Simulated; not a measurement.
# Eu4Bi2Si6, PBE: a self-consistent calculation at fixed positions

Program: an electronic-structure code (development build), plane waves with its own PAW datasets. The cell is a known structure type with other elements put in, then strained and with its atoms displaced. It was generated, and needn't be a real material.

## Input

Lengths are in Å, energies in eV and positions fractional. Keys for the starting density, mixing and convergence are left out.

```yaml
crystal:
  lattice:
    - [4.47325, 7.714442, -0.023718]
    - [-4.447879, 7.699794, 0.001324]
    - [-0.013121, -0.006774, 4.604255]
  atoms:
    - { symbol: Eu, position: [0.499796, 0.500455, 0.988124] }
    - { symbol: Eu, position: [0.501755, 0.994318, 0.988664] }
    - { symbol: Eu, position: [0.007031, 0.502076, 0.998684] }
    - { symbol: Bi, position: [0.347029, 0.327743, 0.498712] }
    - { symbol: Bi, position: [0.667092, 0.66411, 0.491567] }
    - { symbol: Si, position: [0.152482, 0.170294, 0.492445] }
    - { symbol: Si, position: [0.831094, 0.330764, 0.495374] }
    - { symbol: Si, position: [0.675772, 0.154903, 0.514514] }
    - { symbol: Si, position: [0.834514, 0.838949, 0.511083] }
    - { symbol: Si, position: [0.173518, 0.673203, 0.502078] }
    - { symbol: Si, position: [0.329197, 0.838054, 0.496662] }
    - { symbol: Eu, position: [0.000919, 0.994535, 0.012026] }
kpoints:
  mp_grid: { grid: [3, 3, 4], shift: [0.0, 0.0, 0.5] }
magnetization:
  spin_polarized: false
scf:
  occupations: { method: fermi_dirac }
  lower_state_search: "off"
hamiltonian:
  pseudopotentials: { kind: paw }
  xc: pbe
basis:
  ecutwfc: 420
```

## Result

- Free energy: -63649.8760 eV per cell, -5304.1563 eV per atom (its zero depends on the PAW datasets)
- Energy extrapolated to zero smearing: -63648.1425 eV per cell
- Valence electrons: 122
- k-points at the start of the run: 18
- Spin: not polarised

Electrons near each atom are the smooth valence density's integral over a sphere (radii in Å: Eu 1.40, Bi 1.40, Si 1.40). The spheres may overlap, only waves up to 11 Å⁻¹ are summed, and the values aren't ionic charges.

| Atom | Electrons |
|---|---|
| Eu 1 | 14.70 |
| Eu 2 | 14.69 |
| Eu 3 | 14.68 |
| Bi 4 | 13.06 |
| Bi 5 | 13.08 |
| Si 6 | 3.17 |
| Si 7 | 3.24 |
| Si 8 | 3.28 |
| Si 9 | 3.22 |
| Si 10 | 3.20 |
| Si 11 | 3.23 |
| Eu 12 | 14.64 |

Long-wave Fourier components of the smooth valence density, as its integral over the cell times exp(-iG·r), in electrons:

| h k l | d, Å | Re | Im |
|---|---|---|---|
| 1 0 0 | 7.732 | -10.6 | 0.17 |
| 0 1 0 | 7.710 | -9.32 | 1.00 |
| 1 1 0 | 7.707 | -8.66 | 1.04 |
| 0 0 1 | 4.604 | 15.0 | 0.52 |
| 1 -1 0 | 4.460 | 17.1 | -0.47 |
| 2 1 0 | 4.459 | 17.2 | -0.03 |
| 1 2 0 | 4.446 | 17.1 | -0.25 |
| 1 0 -1 | 3.967 | 8.63 | 1.27 |
| 0 1 1 | 3.959 | 7.96 | 0.67 |
| 1 1 -1 | 3.958 | 8.06 | 1.21 |
| 1 1 1 | 3.947 | 6.41 | -0.05 |
| 0 1 -1 | 3.947 | 7.36 | 1.87 |
| 1 0 1 | 3.945 | 8.74 | -3.32 |
| 2 0 0 | 3.866 | 32.3 | -0.64 |

This state isn't known to be the ground state.
